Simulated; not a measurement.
# AlCs2Cl6Na, a composed functional: a self-consistent calculation at fixed positions

Program: an electronic-structure code (development build), plane waves with its own PAW datasets. The cell is a known structure type with other elements put in, at an estimated volume. It was generated, and needn't be a real material.

## Input

Lengths are in Å, energies in eV and positions fractional. Keys for the starting density, mixing and convergence are left out.

```yaml
crystal:
  lattice:
    - [0.0, 5.267736, 5.267736]
    - [5.267736, 0.0, 5.267736]
    - [5.267736, 5.267736, 0.0]
  atoms:
    - { symbol: Al, position: [0.5, 0.5, 0.5] }
    - { symbol: Cs, position: [0.25, 0.25, 0.25] }
    - { symbol: Cs, position: [0.75, 0.75, 0.75] }
    - { symbol: Cl, position: [0.73859, 0.26141, 0.26141] }
    - { symbol: Cl, position: [0.26141, 0.73859, 0.26141] }
    - { symbol: Cl, position: [0.26141, 0.73859, 0.73859] }
    - { symbol: Cl, position: [0.73859, 0.26141, 0.73859] }
    - { symbol: Cl, position: [0.26141, 0.26141, 0.73859] }
    - { symbol: Cl, position: [0.73859, 0.73859, 0.26141] }
    - { symbol: Na, position: [0.0, 0.0, 0.0] }
kpoints:
  mp_grid: { grid: [3, 3, 3], shift: [0.0, 0.0, 0.0] }
magnetization:
  spin_polarized: false
scf:
  occupations: { method: fermi_dirac }
  lower_state_search: "off"
hamiltonian:
  pseudopotentials: { kind: paw }
  xc: { exchange: r2scan, correlation: pbesol }
basis:
  ecutwfc: 500
```

## Result

- Free energy: -19965.0389 eV per cell, -1996.5039 eV per atom (its zero depends on the PAW datasets)
- Energy extrapolated to zero smearing: -19965.0389 eV per cell
- Valence electrons: 72
- k-points at the start of the run: 4
- Spin: not polarised

Electrons near each atom are the smooth valence density's integral over a sphere (radii in Å: Al 1.40, Cs 1.40, Cl 1.28, Na 1.40). The spheres may overlap, only waves up to 11 Å⁻¹ are summed, and the values aren't ionic charges.

| Atom | Electrons |
|---|---|
| Al 1 | 1.64 |
| Cs 2 | 6.68 |
| Cs 3 | 6.68 |
| Cl 4 | 6.25 |
| Cl 5 | 6.25 |
| Cl 6 | 6.25 |
| Cl 7 | 6.25 |
| Cl 8 | 6.25 |
| Cl 9 | 6.25 |
| Na 10 | 8.25 |

Long-wave Fourier components of the smooth valence density, as its integral over the cell times exp(-iG·r), in electrons:

| h k l | d, Å | Re | Im |
|---|---|---|---|
| 0 0 1 | 6.083 | 3.70 | 0.00 |
| 0 1 0 | 6.083 | 3.70 | 0.00 |
| 1 0 0 | 6.083 | 3.70 | 0.00 |
| 1 1 1 | 6.083 | 3.70 | 0.00 |
| 0 1 1 | 5.268 | 8.70 | 0.00 |
| 1 0 1 | 5.268 | 8.70 | 0.00 |
| 1 1 0 | 5.268 | 8.70 | 0.00 |
| 0 1 -1 | 3.725 | 7.38 | 0.00 |
| 1 0 -1 | 3.725 | 7.38 | 0.00 |
| 1 1 2 | 3.725 | 7.38 | 0.00 |
| 1 2 1 | 3.725 | 7.38 | 0.00 |
| 1 -1 0 | 3.725 | 7.38 | 0.00 |
| 2 1 1 | 3.725 | 7.38 | 0.00 |
| 1 1 -1 | 3.177 | 6.95 | 0.00 |

This state isn't known to be the ground state.
